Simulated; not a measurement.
# Fe2In4S8, r2SCAN: a self-consistent calculation at fixed positions

Program: an electronic-structure code (development build), plane waves with its own PAW datasets. The cell matches entry 9012326 of the Crystallography Open Database, at 1.035 times its volume per atom.

## Input

Lengths are in Å, energies in eV and positions fractional. Keys for the starting density, mixing and convergence are left out.

```yaml
crystal:
  lattice:
    - [0.0, 5.36085451, 5.36085451]
    - [5.36085451, 0.0, 5.36085451]
    - [5.36085451, 5.36085451, 0.0]
  atoms:
    - { symbol: Fe, position: [0.0, 0.0, 0.0] }
    - { symbol: Fe, position: [0.25, 0.25, 0.25] }
    - { symbol: In, position: [0.625, 0.625, 0.625] }
    - { symbol: In, position: [0.125, 0.625, 0.625] }
    - { symbol: In, position: [0.625, 0.625, 0.125] }
    - { symbol: In, position: [0.625, 0.125, 0.625] }
    - { symbol: S, position: [0.384, 0.384, 0.384] }
    - { symbol: S, position: [0.402, 0.866, 0.866] }
    - { symbol: S, position: [0.384, 0.384, 0.848] }
    - { symbol: S, position: [0.866, 0.402, 0.866] }
    - { symbol: S, position: [0.848, 0.384, 0.384] }
    - { symbol: S, position: [0.866, 0.866, 0.866] }
    - { symbol: S, position: [0.384, 0.848, 0.384] }
    - { symbol: S, position: [0.866, 0.866, 0.402] }
kpoints:
  mp_grid: { grid: [3, 3, 3], shift: [0.0, 0.0, 0.0] }
magnetization:
  spin_polarized: false
scf:
  occupations: { method: fermi_dirac }
  lower_state_search: "off"
hamiltonian:
  pseudopotentials: { kind: paw }
  xc: r2scan
basis:
  ecutwfc: 500
```

## Result

- Free energy: -38669.1167 eV per cell, -2762.0798 eV per atom (its zero depends on the PAW datasets)
- Energy extrapolated to zero smearing: -38668.8620 eV per cell
- Valence electrons: 132
- k-points at the start of the run: 4
- Spin: not polarised

Electrons near each atom are the smooth valence density's integral over a sphere (radii in Å: Fe 1.40, In 1.40, S 1.32). The spheres may overlap, only waves up to 11 Å⁻¹ are summed, and the values aren't ionic charges.

| Atom | Electrons |
|---|---|
| Fe 1 | 15.12 |
| Fe 2 | 15.12 |
| In 3 | 11.46 |
| In 4 | 11.46 |
| In 5 | 11.46 |
| In 6 | 11.46 |
| S 7 | 5.37 |
| S 8 | 5.37 |
| S 9 | 5.37 |
| S 10 | 5.37 |
| S 11 | 5.37 |
| S 12 | 5.37 |
| S 13 | 5.37 |
| S 14 | 5.37 |

Long-wave Fourier components of the smooth valence density, as its integral over the cell times exp(-iG·r), in electrons:

| h k l | d, Å | Re | Im |
|---|---|---|---|
| 0 0 1 | 6.190 | -3.49 | 3.49 |
| 0 1 0 | 6.190 | -3.49 | 3.49 |
| 1 0 0 | 6.190 | -3.49 | 3.49 |
| 1 1 1 | 6.190 | -3.49 | -3.49 |
| 0 1 -1 | 3.791 | 25.6 | 0.00 |
| 1 0 -1 | 3.791 | 25.6 | 0.00 |
| 1 1 2 | 3.791 | 25.6 | 0.00 |
| 1 2 1 | 3.791 | 25.6 | 0.00 |
| 1 -1 0 | 3.791 | 25.6 | 0.00 |
| 2 1 1 | 3.791 | 25.6 | 0.00 |
| 0 1 2 | 3.233 | 22.6 | 22.6 |
| 0 2 1 | 3.233 | 22.6 | 22.6 |
| 1 0 2 | 3.233 | 22.6 | 22.6 |
| 1 1 -1 | 3.233 | 22.6 | -22.6 |

This state isn't known to be the ground state.
